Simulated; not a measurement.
# Rb2Al6Pt, PBE: a self-consistent calculation at fixed positions

Program: an electronic-structure code (development build), plane waves with its own PAW datasets. The cell is a known structure type with other elements put in, at an estimated volume. It was generated, and needn't be a real material.

## Input

Lengths are in Å, energies in eV and positions fractional. Keys for the starting density, mixing and convergence are left out.

```yaml
crystal:
  lattice:
    - [0.0, 4.485523, 4.485523]
    - [4.485523, 0.0, 4.485523]
    - [4.485523, 4.485523, 0.0]
  atoms:
    - { symbol: Rb, position: [0.25, 0.25, 0.25] }
    - { symbol: Rb, position: [0.75, 0.75, 0.75] }
    - { symbol: Al, position: [0.2392, 0.2392, 0.7608] }
    - { symbol: Al, position: [0.7608, 0.7608, 0.2392] }
    - { symbol: Al, position: [0.7608, 0.2392, 0.2392] }
    - { symbol: Al, position: [0.2392, 0.7608, 0.7608] }
    - { symbol: Al, position: [0.2392, 0.7608, 0.2392] }
    - { symbol: Al, position: [0.7608, 0.2392, 0.7608] }
    - { symbol: Pt, position: [0.0, 0.0, 0.0] }
kpoints:
  mp_grid: { grid: [4, 4, 4], shift: [0.0, 0.0, 0.0] }
magnetization:
  spin_polarized: false
scf:
  occupations: { method: fermi_dirac }
  lower_state_search: "off"
hamiltonian:
  pseudopotentials: { kind: paw }
  xc: pbe
basis:
  ecutwfc: 420
```

## Result

- Free energy: -22274.8673 eV per cell, -2474.9853 eV per atom (its zero depends on the PAW datasets)
- Energy extrapolated to zero smearing: -22274.7954 eV per cell
- Valence electrons: 54
- k-points at the start of the run: 8
- Spin: not polarised

Electrons near each atom are the smooth valence density's integral over a sphere (radii in Å: Rb 1.40, Al 1.40, Pt 1.40). The spheres may overlap, only waves up to 11 Å⁻¹ are summed, and the values aren't ionic charges.

| Atom | Electrons |
|---|---|
| Rb 1 | 7.68 |
| Rb 2 | 7.68 |
| Al 3 | 2.41 |
| Al 4 | 2.41 |
| Al 5 | 2.41 |
| Al 6 | 2.41 |
| Al 7 | 2.41 |
| Al 8 | 2.41 |
| Pt 9 | 18.24 |

Long-wave Fourier components of the smooth valence density, as its integral over the cell times exp(-iG·r), in electrons:

| h k l | d, Å | Re | Im |
|---|---|---|---|
| 0 0 1 | 5.179 | 15.7 | 0.00 |
| 0 1 0 | 5.179 | 15.7 | 0.00 |
| 1 0 0 | 5.179 | 15.7 | 0.00 |
| 1 1 1 | 5.179 | 15.7 | 0.00 |
| 0 1 1 | 4.486 | 4.91 | 0.00 |
| 1 0 1 | 4.486 | 4.91 | 0.00 |
| 1 1 0 | 4.486 | 4.91 | 0.00 |
| 0 1 -1 | 3.172 | 19.2 | 0.00 |
| 1 0 -1 | 3.172 | 19.2 | 0.00 |
| 1 1 2 | 3.172 | 19.2 | 0.00 |
| 1 -1 0 | 3.172 | 19.2 | 0.00 |
| 1 2 1 | 3.172 | 19.2 | 0.00 |
| 2 1 1 | 3.172 | 19.2 | 0.00 |
| 0 1 2 | 2.705 | 9.74 | 0.00 |

This state isn't known to be the ground state.
